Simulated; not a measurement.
# Au2Cr4, PBE: a self-consistent calculation at fixed positions

Program: an electronic-structure code (development build), plane waves with its own PAW datasets. The cell is a known structure type with other elements put in, at an estimated volume. It was generated, and needn't be a real material.

## Input

Lengths are in Å, energies in eV and positions fractional. Keys for the starting density, mixing and convergence are left out.

```yaml
crystal:
  lattice:
    - [0.0, 4.523446, 4.523446]
    - [4.523446, 0.0, 4.523446]
    - [4.523446, 4.523446, 0.0]
  atoms:
    - { symbol: Au, position: [0.0, 0.0, 0.0] }
    - { symbol: Au, position: [0.25, 0.25, 0.25] }
    - { symbol: Cr, position: [0.625, 0.625, 0.625] }
    - { symbol: Cr, position: [0.125, 0.625, 0.625] }
    - { symbol: Cr, position: [0.625, 0.625, 0.125] }
    - { symbol: Cr, position: [0.625, 0.125, 0.625] }
kpoints:
  mp_grid: { grid: [4, 4, 4], shift: [0.0, 0.0, 0.0] }
magnetization:
  spin_polarized: false
scf:
  occupations: { method: gaussian, width: 0.0108 }
  lower_state_search: "off"
hamiltonian:
  pseudopotentials: { kind: paw }
  xc: pbe
basis:
  ecutwfc: 420
```

## Result

- Free energy: -39791.1404 eV per cell, -6631.8567 eV per atom (its zero depends on the PAW datasets)
- Energy extrapolated to zero smearing: -39791.1401 eV per cell
- Valence electrons: 94
- k-points at the start of the run: 8
- Spin: not polarised

Electrons near each atom are the smooth valence density's integral over a sphere (radii in Å: Au 1.40, Cr 1.40). The spheres may overlap, only waves up to 11 Å⁻¹ are summed, and the values aren't ionic charges.

| Atom | Electrons |
|---|---|
| Au 1 | 17.47 |
| Au 2 | 17.47 |
| Cr 3 | 12.55 |
| Cr 4 | 12.55 |
| Cr 5 | 12.55 |
| Cr 6 | 12.55 |

Long-wave Fourier components of the smooth valence density, as its integral over the cell times exp(-iG·r), in electrons:

| h k l | d, Å | Re | Im |
|---|---|---|---|
| 0 0 1 | 5.223 | -0.83 | 0.83 |
| 0 1 0 | 5.223 | -0.83 | 0.83 |
| 1 0 0 | 5.223 | -0.83 | 0.83 |
| 1 1 1 | 5.223 | -0.83 | -0.83 |
| 0 1 -1 | 3.199 | 24.9 | 0.00 |
| 1 0 -1 | 3.199 | 24.9 | 0.00 |
| 1 1 2 | 3.199 | 24.9 | 0.00 |
| 1 2 1 | 3.199 | 24.9 | 0.00 |
| 1 -1 0 | 3.199 | 24.9 | 0.00 |
| 2 1 1 | 3.199 | 24.9 | 0.00 |
| 0 1 2 | 2.728 | 22.8 | 22.8 |
| 0 2 1 | 2.728 | 22.8 | 22.8 |
| 1 0 2 | 2.728 | 22.8 | 22.8 |
| 1 1 -1 | 2.728 | 22.8 | -22.8 |

This state isn't known to be the ground state.
